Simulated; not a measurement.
# Rb, a composed functional: a self-consistent calculation at fixed positions

Program: an electronic-structure code (development build), plane waves with its own PAW datasets. The cell matches entry 9012880 of the Crystallography Open Database, at 1.040 times its volume per atom.

## Input

Lengths are in Å, energies in eV and positions fractional. Keys for the starting density, mixing and convergence are left out.

```yaml
crystal:
  lattice:
    - [-2.84034477, 2.84034477, 2.84034477]
    - [2.84034477, -2.84034477, 2.84034477]
    - [2.84034477, 2.84034477, -2.84034477]
  atoms:
    - { symbol: Rb, position: [0.0, 0.0, 0.0] }
kpoints:
  mp_grid: { grid: [5, 5, 5], shift: [0.0, 0.0, 0.0] }
magnetization:
  spin_polarized: false
scf:
  occupations: { method: tetrahedron }
  lower_state_search: "off"
hamiltonian:
  pseudopotentials: { kind: paw }
  xc: { exchange: r2scan, correlation: pbe }
basis:
  ecutwfc: 500
```

## Result

- Free energy: -3277.6054 eV per cell, -3277.6054 eV per atom (its zero depends on the PAW datasets)
- Valence electrons: 9
- k-points at the start of the run: 10
- Spin: not polarised

Electrons near each atom are the smooth valence density's integral over a sphere (radii in Å: Rb 1.40). The spheres may overlap, only waves up to 11 Å⁻¹ are summed, and the values aren't ionic charges.

| Atom | Electrons |
|---|---|
| Rb 1 | 7.45 |

Long-wave Fourier components of the smooth valence density, as its integral over the cell times exp(-iG·r), in electrons:

| h k l | d, Å | Re | Im |
|---|---|---|---|
| 0 0 1 | 4.017 | 5.53 | 0.00 |
| 0 1 0 | 4.017 | 5.53 | 0.00 |
| 0 1 -1 | 4.017 | 5.53 | 0.00 |
| 1 0 0 | 4.017 | 5.53 | 0.00 |
| 1 0 -1 | 4.017 | 5.53 | 0.00 |
| 1 -1 0 | 4.017 | 5.53 | 0.00 |
| 1 1 -1 | 2.840 | 3.92 | 0.00 |
| 1 -1 1 | 2.840 | 3.92 | 0.00 |
| 1 -1 -1 | 2.840 | 3.92 | 0.00 |
| 0 1 1 | 2.319 | 2.74 | 0.00 |
| 0 1 -2 | 2.319 | 2.74 | 0.00 |
| 0 2 -1 | 2.319 | 2.74 | 0.00 |
| 1 0 1 | 2.319 | 2.74 | 0.00 |
| 1 0 -2 | 2.319 | 2.74 | 0.00 |

This state isn't known to be the ground state.
